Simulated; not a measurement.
# C4O4, HSE06: a self-consistent calculation at fixed positions

Program: an electronic-structure code (development build), plane waves with its own PAW datasets. The cell is strained, with displaced atoms. It was generated, and needn't be a real material.

## Input

Lengths are in Å, energies in eV and positions fractional. Keys for the starting density, mixing and convergence are left out.

```yaml
crystal:
  lattice:
    - [5.57607732, -0.00014642, -0.00054242]
    - [-0.00014642, 5.57427824, 0.00081135]
    - [-0.00054242, 0.00081135, 5.57206527]
  atoms:
    - { symbol: C, position: [0.95928993, 0.94546901, 0.94988364] }
    - { symbol: C, position: [0.56136588, 0.05101053, 0.45603185] }
    - { symbol: C, position: [0.46542103, 0.55707105, 0.06508727] }
    - { symbol: C, position: [0.05541473, 0.46521135, 0.53271347] }
    - { symbol: O, position: [0.06972027, 0.05815364, 0.08702213] }
    - { symbol: O, position: [0.43341995, 0.92298218, 0.58294558] }
    - { symbol: O, position: [0.55245603, 0.41621154, 0.92110267] }
    - { symbol: O, position: [0.92306396, 0.57152055, 0.42912788] }
kpoints:
  mp_grid: { grid: [2, 2, 2], shift: [0, 0, 0] }
magnetization:
  spin_polarized: false
scf:
  occupations: { method: fermi_dirac, width: 0.0929 }
hamiltonian:
  pseudopotentials: { kind: paw }
  xc: hse06
basis:
  ecutwfc: 420
```

## Result

The hybrid ran on the mesh above. Its free energy and density were then corrected to a 3×3×3 mesh, by adding the change that a PBE run showed between the two meshes.

- Free energy: -3264.0865 eV per cell, -408.0108 eV per atom (its zero depends on the PAW datasets)
- Valence electrons: 40
- k-points at the start of the run: 8
- Spin: not polarised

Electrons near each atom are the smooth valence density's integral over a sphere (radii in Å: C 1.06, O 0.95). The spheres may overlap, only waves up to 11 Å⁻¹ are summed, and the values aren't ionic charges.

| Atom | Electrons |
|---|---|
| C 1 | 4.53 |
| C 2 | 4.18 |
| C 3 | 4.23 |
| C 4 | 4.86 |
| O 5 | 5.95 |
| O 6 | 5.83 |
| O 7 | 5.84 |
| O 8 | 6.06 |

Long-wave Fourier components of the smooth valence density, as its integral over the cell times exp(-iG·r), in electrons:

| h k l | d, Å | Re | Im |
|---|---|---|---|
| 1 0 0 | 5.576 | -0.37 | -0.02 |
| 0 1 0 | 5.574 | 0.22 | 0.71 |
| 0 0 1 | 5.572 | -0.49 | -0.34 |
| 1 -1 0 | 3.942 | 0.31 | -4.78 |
| 1 1 0 | 3.942 | 0.43 | -3.34 |
| 1 0 -1 | 3.942 | -0.55 | 4.94 |
| 0 1 1 | 3.941 | 0.73 | -4.25 |
| 1 0 1 | 3.941 | -0.18 | -6.17 |
| 0 1 -1 | 3.940 | 0.68 | -4.63 |
| 1 -1 -1 | 3.219 | 20.6 | 0.92 |
| 1 1 1 | 3.218 | 20.1 | 0.93 |
| 1 1 -1 | 3.218 | 21.4 | -0.08 |
| 1 -1 1 | 3.218 | 20.8 | -2.38 |
| 2 0 0 | 2.788 | 17.2 | -0.05 |

This state isn't known to be the ground state.
